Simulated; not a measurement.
# Tb4N4, r2SCAN +U: a self-consistent calculation at fixed positions

Program: an electronic-structure code (development build), plane waves with its own PAW datasets. The cell is a slab in vacuum. It was generated, and needn't be a real material.

## Input

Lengths are in Å, energies in eV and positions fractional. Keys for the starting density, mixing and convergence are left out.

```yaml
crystal:
  lattice:
    - [3.491666, 0.0, 0.0]
    - [1.765033, 2.961611, 0.0]
    - [0.0, 0.0, 27.11006814]
  atoms:
    - { symbol: Tb, position: [0.112107, 0.133619, 0.31353665], spin: 6.0 }
    - { symbol: Tb, position: [0.407826, 0.466237, 0.40767428], spin: 6.0 }
    - { symbol: Tb, position: [0.848558, 0.771558, 0.52469599], spin: 6.0 }
    - { symbol: Tb, position: [0.197714, 0.123243, 0.6264781], spin: 6.0 }
    - { symbol: "N", position: [0.724677, 0.779523, 0.36178176] }
    - { symbol: "N", position: [0.101405, 0.124014, 0.46713547] }
    - { symbol: "N", position: [0.478157, 0.44886, 0.57431866] }
    - { symbol: "N", position: [0.854714, 0.799443, 0.68646335] }
kpoints:
  mp_grid: { grid: [6, 6, 1], shift: [0.5, 0.0, 0.0] }
magnetization:
  spin_polarized: true
scf:
  occupations: { method: fermi_dirac, width: 0.063 }
hamiltonian:
  pseudopotentials: { kind: paw }
  xc: r2scan
  hubbard:
    projectors: all-electron-ortho-atomic
    sites: [{ species: Tb, l: f, u_eff: 5.77 }]
efield:
  axis: 3
  dipole_correction: true
basis:
  ecutwfc: 500
```

## Result

- Free energy: -41373.8337 eV per cell, -5171.7292 eV per atom (its zero depends on the PAW datasets)
- Energy extrapolated to zero smearing: -41373.8167 eV per cell
- Valence electrons: 96
- k-points at the start of the run: 18
- Spin: collinear
- Total spin moment of the cell: about 24.0 μB

Electrons near each atom are the smooth valence density's integral over a sphere (radii in Å: Tb 1.40, N 1.02). The spheres may overlap, only waves up to 11 Å⁻¹ are summed, and the values aren't ionic charges. The spin moments are the program's own, from other spheres that don't overlap.

| Atom | Electrons | Spin moment, μB |
|---|---|---|
| Tb 1 | 16.91 | 6.14 |
| Tb 2 | 16.90 | 5.97 |
| Tb 3 | 16.85 | 5.96 |
| Tb 4 | 16.79 | 5.98 |
| N 5 | 4.99 | -0.11 |
| N 6 | 4.77 | -0.14 |
| N 7 | 4.92 | -0.17 |
| N 8 | 4.36 | -1.52 |

Long-wave Fourier components of the smooth valence density, as its integral over the cell times exp(-iG·r), in electrons:

| h k l | d, Å | Re | Im |
|---|---|---|---|
| 0 0 1 | 27.110 | -69.3 | -9.31 |
| 0 0 2 | 13.555 | 14.9 | 5.47 |
| 0 0 3 | 9.037 | 20.3 | 6.70 |
| 0 0 4 | 6.777 | -17.6 | -11.6 |
| 0 0 5 | 5.422 | -1.29 | 4.04 |
| 0 0 6 | 4.518 | 8.97 | 4.00 |
| 0 0 7 | 3.873 | -2.78 | 0.76 |
| 0 0 8 | 3.389 | -0.97 | -16.4 |
| 1 1 0 | 3.017 | -6.63 | -4.74 |
| 0 0 9 | 3.012 | -6.00 | 27.8 |
| 1 0 0 | 2.999 | 10.2 | -11.7 |
| 1 1 1 | 2.998 | 0.78 | -9.35 |
| 1 1 -1 | 2.998 | 8.26 | 5.22 |
| 1 0 1 | 2.981 | -8.57 | 6.81 |

This state isn't known to be the ground state. An open f shell has many self-consistent states, and a run often ends in a higher one.
